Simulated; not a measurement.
# Ag2Se4Ga2, HSE06: a self-consistent calculation at fixed positions

Program: an electronic-structure code (development build), plane waves with its own PAW datasets. The cell is a known structure type with other elements put in, then strained and with its atoms displaced. It was generated, and needn't be a real material.

## Input

Lengths are in Å, energies in eV and positions fractional. Keys for the starting density, mixing and convergence are left out.

```yaml
crystal:
  lattice:
    - [-0.013014, 6.098701, -0.058225]
    - [6.103013, -0.013014, 0.003096]
    - [3.042205, 3.095389, -5.390877]
  atoms:
    - { symbol: Ag, position: [0.98944, 0.001201, 0.021342] }
    - { symbol: Ag, position: [0.692799, 0.213407, 0.52427] }
    - { symbol: Se, position: [0.403695, 0.417444, 0.739179] }
    - { symbol: Se, position: [0.621014, 0.156491, 0.247814] }
    - { symbol: Se, position: [0.893958, 0.84897, 0.753712] }
    - { symbol: Se, position: [0.17546, 0.658746, 0.222105] }
    - { symbol: Ga, position: [0.528348, 0.5043, 0.999501] }
    - { symbol: Ga, position: [0.306429, 0.781251, 0.445862] }
kpoints:
  mp_grid: { grid: [2, 2, 2], shift: [0, 0, 0] }
magnetization:
  spin_polarized: false
scf:
  occupations: { method: fermi_dirac }
hamiltonian:
  pseudopotentials: { kind: paw }
  xc: hse06
basis:
  ecutwfc: 420
```

## Result

The hybrid ran on the mesh above. Its free energy and density were then corrected to a 4×4×4 mesh, by adding the change that a PBE run showed between the two meshes.

- Free energy: -44640.2763 eV per cell, -5580.0345 eV per atom (its zero depends on the PAW datasets)
- Valence electrons: 128
- k-points at the start of the run: 8
- Spin: not polarised

Electrons near each atom are the smooth valence density's integral over a sphere (radii in Å: Ag 1.40, Se 1.40, Ga 1.40). The spheres may overlap, only waves up to 11 Å⁻¹ are summed, and the values aren't ionic charges.

| Atom | Electrons |
|---|---|
| Ag 1 | 18.11 |
| Ag 2 | 18.19 |
| Se 3 | 15.10 |
| Se 4 | 15.36 |
| Se 5 | 15.07 |
| Se 6 | 15.10 |
| Ga 7 | 12.12 |
| Ga 8 | 11.98 |

Long-wave Fourier components of the smooth valence density, as the integral over the cell of the density times exp(-iG·r), in electrons:

| h k l | d, Å | Re | Im |
|---|---|---|---|
| 0 0 1 | 5.363 | 2.70 | -3.12 |
| 1 0 1 | 5.346 | 7.57 | -2.00 |
| 0 1 0 | 5.306 | 7.36 | -0.29 |
| 0 1 1 | 5.302 | 0.76 | 1.68 |
| 1 0 0 | 5.257 | -8.51 | 5.82 |
| 1 -1 0 | 4.323 | -0.04 | -4.81 |
| 1 1 1 | 4.304 | 1.38 | -9.64 |
| 1 -1 1 | 3.389 | 44.4 | 45.1 |
| 1 1 2 | 3.378 | 37.9 | -45.6 |
| 1 -1 -1 | 3.342 | 40.5 | -44.8 |
| 1 1 0 | 3.336 | 54.5 | 45.0 |
| 1 0 2 | 3.110 | 5.29 | 4.53 |
| 0 1 -1 | 3.086 | -2.26 | 11.6 |
| 0 1 2 | 3.083 | 2.49 | -7.79 |

This state isn't known to be the ground state.
